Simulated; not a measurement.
# O12Ge4Cu4, PBE +U: a self-consistent calculation at fixed positions

Program: an electronic-structure code (development build), plane waves with its own PAW datasets. The cell matches entry 1528527 of the Crystallography Open Database, at 1.048 times its volume per atom.

## Input

Lengths are in Å, energies in eV and positions fractional. Keys for the starting density, mixing and convergence are left out.

```yaml
crystal:
  lattice:
    - [4.87559463, 8.63386548, 0.0]
    - [4.87559463, -8.63386548, 0.0]
    - [0.0, 0.0, 2.97614422]
  atoms:
    - { symbol: O, position: [0.48, 0.327, 0.5] }
    - { symbol: O, position: [0.98, 0.827, 0.5] }
    - { symbol: O, position: [0.423, 0.77, 0.5] }
    - { symbol: O, position: [0.923, 0.27, 0.5] }
    - { symbol: O, position: [0.151, 0.151, 0.0] }
    - { symbol: O, position: [0.651, 0.651, 0.0] }
    - { symbol: O, position: [0.099, 0.599, 0.0] }
    - { symbol: O, position: [0.599, 0.099, 0.0] }
    - { symbol: Ge, position: [0.04, 0.04, 0.5] }
    - { symbol: Ge, position: [0.54, 0.54, 0.5] }
    - { symbol: Ge, position: [0.21, 0.71, 0.5] }
    - { symbol: Ge, position: [0.71, 0.21, 0.5] }
    - { symbol: Cu, position: [0.375, 0.125, 0.0] }
    - { symbol: Cu, position: [0.875, 0.625, 0.0] }
    - { symbol: Cu, position: [0.125, 0.375, 0.0] }
    - { symbol: Cu, position: [0.625, 0.875, 0.0] }
    - { symbol: O, position: [0.327, 0.48, 0.5] }
    - { symbol: O, position: [0.827, 0.98, 0.5] }
    - { symbol: O, position: [0.27, 0.923, 0.5] }
    - { symbol: O, position: [0.77, 0.423, 0.5] }
kpoints:
  mp_grid: { grid: [2, 2, 6], shift: [0.5, 0.5, 0.0] }
magnetization:
  spin_polarized: true
scf:
  occupations: { method: fermi_dirac }
hamiltonian:
  pseudopotentials: { kind: paw }
  xc: pbe
  hubbard:
    projectors: all-electron-ortho-atomic
    sites: [{ species: Cu, l: d, u_eff: 6.23 }]
basis:
  ecutwfc: 420
```

## Result

- Free energy: -50470.0873 eV per cell, -2523.5044 eV per atom (its zero depends on the PAW datasets)
- Energy extrapolated to zero smearing: -50469.9893 eV per cell
- Valence electrons: 204
- k-points at the start of the run: 8
- Spin: collinear

Electrons near each atom are the smooth valence density's integral over a sphere (radii in Å: O 0.95, Ge 1.40, Cu 1.40). The spheres may overlap, only waves up to 11 Å⁻¹ are summed, and the values aren't ionic charges. The spin moments are the program's own, from other spheres that don't overlap.

| Atom | Electrons | Spin moment, μB |
|---|---|---|
| O 1 | 5.49 | -0.38 |
| O 2 | 5.49 | -0.38 |
| O 3 | 5.49 | -0.38 |
| O 4 | 5.49 | -0.38 |
| O 5 | 5.68 | 0.01 |
| O 6 | 5.68 | 0.01 |
| O 7 | 5.68 | 0.01 |
| O 8 | 5.68 | 0.01 |
| Ge 9 | 13.92 | 0.01 |
| Ge 10 | 13.92 | 0.01 |
| Ge 11 | 13.92 | 0.01 |
| Ge 12 | 13.92 | 0.01 |
| Cu 13 | 18.18 | -0.17 |
| Cu 14 | 18.18 | -0.17 |
| Cu 15 | 18.18 | -0.17 |
| Cu 16 | 18.18 | -0.17 |
| O 17 | 5.49 | -0.38 |
| O 18 | 5.49 | -0.38 |
| O 19 | 5.49 | -0.38 |
| O 20 | 5.49 | -0.38 |

Long-wave Fourier components of the smooth valence density, as its integral over the cell times exp(-iG·r), in electrons:

| h k l | d, Å | Re | Im |
|---|---|---|---|
| 1 1 0 | 4.876 | -18.7 | 0.00 |
| 2 -2 0 | 4.317 | -15.1 | 0.00 |
| 0 2 0 | 4.245 | 0.00 | -18.2 |
| 2 0 0 | 4.245 | 0.00 | -18.2 |
| 1 -3 0 | 3.232 | 83.9 | 0.00 |
| 3 -1 0 | 3.232 | 83.9 | 0.00 |
| 0 0 1 | 2.976 | 3.33 | 0.00 |
| 1 1 1 | 2.540 | -100 | 0.00 |
| 1 1 -1 | 2.540 | -100 | 0.00 |
| 2 -4 0 | 2.478 | 0.00 | 58.5 |
| 4 -2 0 | 2.478 | 0.00 | -58.5 |
| 2 -2 1 | 2.450 | -61.1 | 0.00 |
| 2 -2 -1 | 2.450 | -61.1 | 0.00 |
| 2 2 0 | 2.438 | 36.2 | 0.00 |

This state isn't known to be the ground state.
